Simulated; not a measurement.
# Sn7Nd3, a composed functional: a self-consistent calculation at fixed positions

Program: an electronic-structure code (development build), plane waves with its own PAW datasets. The cell is a known structure type with other elements put in, at an estimated volume. It was generated, and needn't be a real material.

## Input

Lengths are in Å, energies in eV and positions fractional. Keys for the starting density, mixing and convergence are left out.

```yaml
crystal:
  lattice:
    - [4.53759127, 0.0, 0.0]
    - [2.26879513, -13.48970953, 0.0]
    - [0.0, 0.0, -4.45883866]
  atoms:
    - { symbol: Sn, position: [0.205, 0.59, 0.5] }
    - { symbol: Sn, position: [0.795, 0.41, 0.5] }
    - { symbol: Sn, position: [0.095, 0.81, 0.0] }
    - { symbol: Sn, position: [0.905, 0.19, 0.0] }
    - { symbol: Nd, position: [0.0, 0.0, 0.5] }
    - { symbol: Sn, position: [0.403, 0.194, 0.5] }
    - { symbol: Sn, position: [0.597, 0.806, 0.5] }
    - { symbol: Sn, position: [0.5, 0.0, 0.0] }
    - { symbol: Nd, position: [0.317, 0.366, 0.0] }
    - { symbol: Nd, position: [0.683, 0.634, 0.0] }
kpoints:
  mp_grid: { grid: [4, 2, 4], shift: [0.5, 0.0, 0.5] }
magnetization:
  spin_polarized: false
scf:
  occupations: { method: fermi_dirac }
  lower_state_search: standard
hamiltonian:
  pseudopotentials: { kind: paw }
  xc: { exchange: r2scan, correlation: pbesol }
basis:
  ecutwfc: 500
```

## Result

- Free energy: -64398.2615 eV per cell, -6439.8261 eV per atom (its zero depends on the PAW datasets)
- Energy extrapolated to zero smearing: -64397.7548 eV per cell
- Valence electrons: 140
- k-points at the start of the run: 8
- Spin: not polarised

Electrons near each atom are the smooth valence density's integral over a sphere (radii in Å: Sn 1.40, Nd 1.40). The spheres may overlap, only waves up to 11 Å⁻¹ are summed, and the values aren't ionic charges.

| Atom | Electrons |
|---|---|
| Sn 1 | 12.25 |
| Sn 2 | 12.25 |
| Sn 3 | 12.23 |
| Sn 4 | 12.23 |
| Nd 5 | 11.58 |
| Sn 6 | 12.24 |
| Sn 7 | 12.24 |
| Sn 8 | 12.24 |
| Nd 9 | 11.53 |
| Nd 10 | 11.53 |

Long-wave Fourier components of the smooth valence density, as its integral over the cell times exp(-iG·r), in electrons:

| h k l | d, Å | Re | Im |
|---|---|---|---|
| 0 1 0 | 13.490 | 5.52 | 0.00 |
| 0 2 0 | 6.745 | -4.86 | 0.00 |
| 0 3 0 | 4.497 | 0.84 | 0.00 |
| 1 0 0 | 4.475 | -2.75 | 0.00 |
| 1 1 0 | 4.475 | -2.76 | 0.00 |
| 0 0 1 | 4.459 | -1.23 | 0.00 |
| 0 1 1 | 4.234 | 7.00 | 0.00 |
| 0 1 -1 | 4.234 | 7.00 | 0.00 |
| 1 2 0 | 4.051 | 1.13 | 0.00 |
| 1 -1 0 | 4.051 | 1.13 | 0.00 |
| 0 2 1 | 3.720 | -8.07 | 0.00 |
| 0 2 -1 | 3.720 | -8.07 | 0.00 |
| 1 3 0 | 3.473 | 3.72 | 0.00 |
| 1 -2 0 | 3.473 | 3.72 | 0.00 |

This state isn't known to be the ground state.
